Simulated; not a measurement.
# PbI2, PBEsol: a self-consistent calculation at fixed positions

Program: an electronic-structure code (development build), plane waves with its own PAW datasets. The cell is strained, with displaced atoms. It was generated, and needn't be a real material.

## Input

Lengths are in Å, energies in eV and positions fractional. Keys for the starting density, mixing and convergence are left out.

```yaml
crystal:
  lattice:
    - [4.689961, 0.020877, 0.013022]
    - [-2.3269, 4.129349, -0.01865]
    - [0.019235, -0.020704, 6.765031]
  atoms:
    - { symbol: Pb, position: [0.991653, 0.997422, 0.996991] }
    - { symbol: I, position: [0.332341, 0.680725, 0.197849] }
    - { symbol: I, position: [0.665716, 0.312455, 0.796273] }
kpoints:
  mp_grid: { grid: [5, 4, 3], shift: [0.5, 0.0, 0.5] }
magnetization:
  spin_polarized: false
scf:
  occupations: { method: gaussian, width: 0.0851 }
  lower_state_search: "off"
hamiltonian:
  pseudopotentials: { kind: paw }
  xc: pbesol
basis:
  ecutwfc: 420
```

## Result

- Free energy: -26620.7299 eV per cell, -8873.5766 eV per atom (its zero depends on the PAW datasets)
- Energy extrapolated to zero smearing: -26620.7299 eV per cell
- Valence electrons: 48
- k-points at the start of the run: 31
- Spin: not polarised

Electrons near each atom are the smooth valence density's integral over a sphere (radii in Å: Pb 1.40, I 1.40). The spheres may overlap, only waves up to 11 Å⁻¹ are summed, and the values aren't ionic charges.

| Atom | Electrons |
|---|---|
| Pb 1 | 11.96 |
| I 2 | 15.13 |
| I 3 | 15.14 |

Long-wave Fourier components of the smooth valence density, as its integral over the cell times exp(-iG·r), in electrons:

| h k l | d, Å | Re | Im |
|---|---|---|---|
| 0 0 1 | 6.765 | 21.2 | 0.40 |
| 0 1 0 | 4.140 | -0.58 | -0.06 |
| 1 0 0 | 4.096 | -3.06 | 0.42 |
| 1 -1 0 | 4.065 | -5.36 | 0.57 |
| 0 1 -1 | 3.541 | -14.2 | -0.09 |
| 0 1 1 | 3.522 | 25.8 | 0.99 |
| 1 0 1 | 3.507 | -13.8 | 0.06 |
| 1 0 -1 | 3.501 | 23.9 | 0.09 |
| 1 -1 1 | 3.497 | 21.9 | 0.50 |
| 1 -1 -1 | 3.472 | -13.0 | 0.88 |
| 0 0 2 | 3.382 | -9.65 | -0.35 |
| 0 1 -2 | 2.627 | 2.76 | -0.08 |
| 0 1 2 | 2.612 | 21.7 | 1.24 |
| 1 0 2 | 2.611 | 4.64 | 0.50 |

This state isn't known to be the ground state.
